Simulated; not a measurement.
# Cd2Rh2F8, r2SCAN: a self-consistent calculation at fixed positions

Program: an electronic-structure code (development build), plane waves with its own PAW datasets. The cell is a known structure type with other elements put in, then strained and with its atoms displaced. It was generated, and needn't be a real material.

## Input

Lengths are in Å, energies in eV and positions fractional. Keys for the starting density, mixing and convergence are left out.

```yaml
crystal:
  lattice:
    - [5.174216, -0.059812, 0.048107]
    - [-0.069733, 6.349244, -0.106504]
    - [-0.088033, -0.090451, 5.220404]
  atoms:
    - { symbol: Cd, position: [0.488139, 0.698808, 0.264336] }
    - { symbol: Cd, position: [0.528637, 0.293451, 0.775827] }
    - { symbol: Rh, position: [0.993203, 0.175616, 0.2348] }
    - { symbol: Rh, position: [0.008828, 0.80805, 0.73313] }
    - { symbol: F, position: [0.201109, 0.11015, 0.938279] }
    - { symbol: F, position: [0.832585, 0.12364, 0.55329] }
    - { symbol: F, position: [0.816009, 0.925488, 0.051017] }
    - { symbol: F, position: [0.205418, 0.89096, 0.402832] }
    - { symbol: F, position: [0.243842, 0.382045, 0.364953] }
    - { symbol: F, position: [0.726861, 0.400776, 0.1287] }
    - { symbol: F, position: [0.769003, 0.619058, 0.594179] }
    - { symbol: F, position: [0.229365, 0.605544, 0.864464] }
kpoints:
  mp_grid: { grid: [4, 3, 4], shift: [0.0, 0.0, 0.5] }
magnetization:
  spin_polarized: false
scf:
  occupations: { method: fermi_dirac }
  lower_state_search: "off"
hamiltonian:
  pseudopotentials: { kind: paw }
  xc: r2scan
basis:
  ecutwfc: 500
```

## Result

- Free energy: -35840.3962 eV per cell, -2986.6997 eV per atom (its zero depends on the PAW datasets)
- Energy extrapolated to zero smearing: -35840.3110 eV per cell
- Valence electrons: 130
- k-points at the start of the run: 24
- Spin: not polarised

Electrons near each atom are the smooth valence density's integral over a sphere (radii in Å: Cd 1.40, Rh 1.40, F 0.96). The spheres may overlap, only waves up to 11 Å⁻¹ are summed, and the values aren't ionic charges.

| Atom | Electrons |
|---|---|
| Cd 1 | 18.53 |
| Cd 2 | 18.47 |
| Rh 3 | 16.63 |
| Rh 4 | 16.54 |
| F 5 | 6.77 |
| F 6 | 6.77 |
| F 7 | 6.75 |
| F 8 | 6.74 |
| F 9 | 6.74 |
| F 10 | 6.71 |
| F 11 | 6.78 |
| F 12 | 6.75 |

Long-wave Fourier components of the smooth valence density, as its integral over the cell times exp(-iG·r), in electrons:

| h k l | d, Å | Re | Im |
|---|---|---|---|
| 0 1 0 | 6.345 | 2.03 | -1.12 |
| 0 0 1 | 5.219 | 0.89 | -2.48 |
| 1 0 0 | 5.173 | 5.18 | 0.65 |
| 0 1 -1 | 4.100 | 0.02 | -6.16 |
| 1 -1 0 | 4.055 | 20.7 | -1.49 |
| 1 1 0 | 3.965 | 30.8 | 0.08 |
| 0 1 1 | 3.965 | 2.93 | -7.69 |
| 1 0 -1 | 3.689 | 0.54 | -2.09 |
| 1 0 1 | 3.659 | -4.94 | 1.40 |
| 1 -1 1 | 3.226 | 46.8 | -5.73 |
| 1 1 -1 | 3.200 | 45.3 | 5.56 |
| 1 -1 -1 | 3.179 | -42.2 | 2.49 |
| 0 2 0 | 3.173 | -28.2 | -3.86 |
| 1 1 1 | 3.116 | -44.2 | 1.76 |

This state isn't known to be the ground state.
